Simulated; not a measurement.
# Ni5Er, PBEsol: a self-consistent calculation at fixed positions

Program: an electronic-structure code (development build), plane waves with its own PAW datasets. The cell is a known structure type with other elements put in, at an estimated volume. It was generated, and needn't be a real material.

## Input

Lengths are in Å, energies in eV and positions fractional. Keys for the starting density, mixing and convergence are left out.

```yaml
crystal:
  lattice:
    - [4.851585, 0.0, 0.0]
    - [-2.425792, 4.201596, 0.0]
    - [0.0, 0.0, 4.020919]
  atoms:
    - { symbol: Ni, position: [0.5, 0.0, 0.5] }
    - { symbol: Ni, position: [0.5, 0.5, 0.5] }
    - { symbol: Ni, position: [0.0, 0.5, 0.5] }
    - { symbol: Er, position: [0.0, 0.0, 0.0] }
    - { symbol: Ni, position: [0.3333, 0.6667, 0.0] }
    - { symbol: Ni, position: [0.6666, 0.3333, 0.0] }
kpoints:
  mp_grid: { grid: [4, 4, 5], shift: [0.0, 0.0, 0.0] }
magnetization:
  spin_polarized: false
scf:
  occupations: { method: gaussian, width: 0.0462 }
  lower_state_search: "off"
hamiltonian:
  pseudopotentials: { kind: paw }
  xc: pbesol
basis:
  ecutwfc: 420
```

## Result

- Free energy: -40998.1076 eV per cell, -6833.0179 eV per atom (its zero depends on the PAW datasets)
- Energy extrapolated to zero smearing: -40998.0711 eV per cell
- Valence electrons: 112
- k-points at the start of the run: 21
- Spin: not polarised

Electrons near each atom are the smooth valence density's integral over a sphere (radii in Å: Ni 1.38, Er 1.40). The spheres may overlap, only waves up to 11 Å⁻¹ are summed, and the values aren't ionic charges.

| Atom | Electrons |
|---|---|
| Ni 1 | 17.90 |
| Ni 2 | 17.90 |
| Ni 3 | 17.90 |
| Er 4 | 20.07 |
| Ni 5 | 17.87 |
| Ni 6 | 17.87 |

Long-wave Fourier components of the smooth valence density, as its integral over the cell times exp(-iG·r), in electrons:

| h k l | d, Å | Re | Im |
|---|---|---|---|
| 0 1 0 | 4.202 | -13.6 | 0.00 |
| 1 0 0 | 4.202 | -13.6 | 0.00 |
| 1 -1 0 | 4.202 | -13.6 | 0.00 |
| 0 0 1 | 4.021 | 1.82 | 0.00 |
| 0 1 1 | 2.905 | 14.2 | 0.00 |
| 0 1 -1 | 2.905 | 14.2 | 0.00 |
| 1 0 1 | 2.905 | 14.2 | 0.00 |
| 1 0 -1 | 2.905 | 14.2 | 0.00 |
| 1 -1 1 | 2.905 | 14.2 | 0.00 |
| 1 -1 -1 | 2.905 | 14.2 | 0.00 |
| 1 -2 0 | 2.426 | 24.3 | 0.01 |
| 1 1 0 | 2.426 | 24.3 | 0.01 |
| 2 -1 0 | 2.426 | 24.3 | 0.02 |
| 0 2 0 | 2.101 | 32.4 | 0.00 |

This state isn't known to be the ground state.
